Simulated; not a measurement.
# I4La4, PBE: a self-consistent calculation at fixed positions

Program: an electronic-structure code (development build), plane waves with its own PAW datasets. The cell is strained, with displaced atoms. It was generated, and needn't be a real material.

## Input

Lengths are in Å, energies in eV and positions fractional. Keys for the starting density, mixing and convergence are left out.

```yaml
crystal:
  lattice:
    - [5.573797, 3.544047, 0.002544]
    - [-1.775452, 3.401188, -0.085123]
    - [3.78297, -0.108969, 9.74905]
  atoms:
    - { symbol: I, position: [0.996738, 0.6306, 0.237944] }
    - { symbol: I, position: [0.569775, 0.018756, 0.259906] }
    - { symbol: I, position: [0.416372, 0.814691, 0.751069] }
    - { symbol: I, position: [0.922988, 0.402056, 0.778035] }
    - { symbol: La, position: [0.986794, 0.115887, 0.015182] }
    - { symbol: La, position: [0.465487, 0.633371, 0.024841] }
    - { symbol: La, position: [0.238874, 0.761634, 0.466315] }
    - { symbol: La, position: [0.679444, 0.267132, 0.517532] }
kpoints:
  mp_grid: { grid: [3, 5, 2], shift: [0.0, 0.5, 0.0] }
magnetization:
  spin_polarized: false
scf:
  occupations: { method: fermi_dirac }
  lower_state_search: "off"
hamiltonian:
  pseudopotentials: { kind: paw }
  xc: pbe
basis:
  ecutwfc: 420
```

## Result

- Free energy: -55057.0391 eV per cell, -6882.1299 eV per atom (its zero depends on the PAW datasets)
- Energy extrapolated to zero smearing: -55056.9577 eV per cell
- Valence electrons: 112
- k-points at the start of the run: 16
- Spin: not polarised

Electrons near each atom are the smooth valence density's integral over a sphere (radii in Å: I 1.40, La 1.40). The spheres may overlap, only waves up to 11 Å⁻¹ are summed, and the values aren't ionic charges.

| Atom | Electrons |
|---|---|
| I 1 | 15.30 |
| I 2 | 15.32 |
| I 3 | 15.23 |
| I 4 | 15.17 |
| La 5 | 8.43 |
| La 6 | 8.33 |
| La 7 | 8.30 |
| La 8 | 8.37 |

Long-wave Fourier components of the smooth valence density, as its integral over the cell times exp(-iG·r), in electrons:

| h k l | d, Å | Re | Im |
|---|---|---|---|
| 0 0 1 | 9.698 | 3.27 | -3.60 |
| 1 0 1 | 6.239 | 11.9 | -0.96 |
| 1 0 0 | 6.225 | -1.18 | 4.12 |
| 0 0 2 | 4.849 | -25.7 | 2.34 |
| 1 0 2 | 4.620 | -1.79 | -4.01 |
| 1 0 -1 | 4.604 | 2.43 | 1.52 |
| 0 1 -1 | 3.780 | -7.54 | 8.69 |
| 0 1 0 | 3.717 | -1.08 | 11.7 |
| 1 1 0 | 3.433 | -3.81 | -11.4 |
| 0 1 -2 | 3.354 | 0.03 | -11.0 |
| 1 0 3 | 3.347 | -17.5 | -0.54 |
| 1 0 -2 | 3.337 | -2.57 | -6.30 |
| 2 0 1 | 3.291 | -8.16 | 2.20 |
| 1 1 -1 | 3.275 | -35.2 | -20.2 |

This state isn't known to be the ground state.
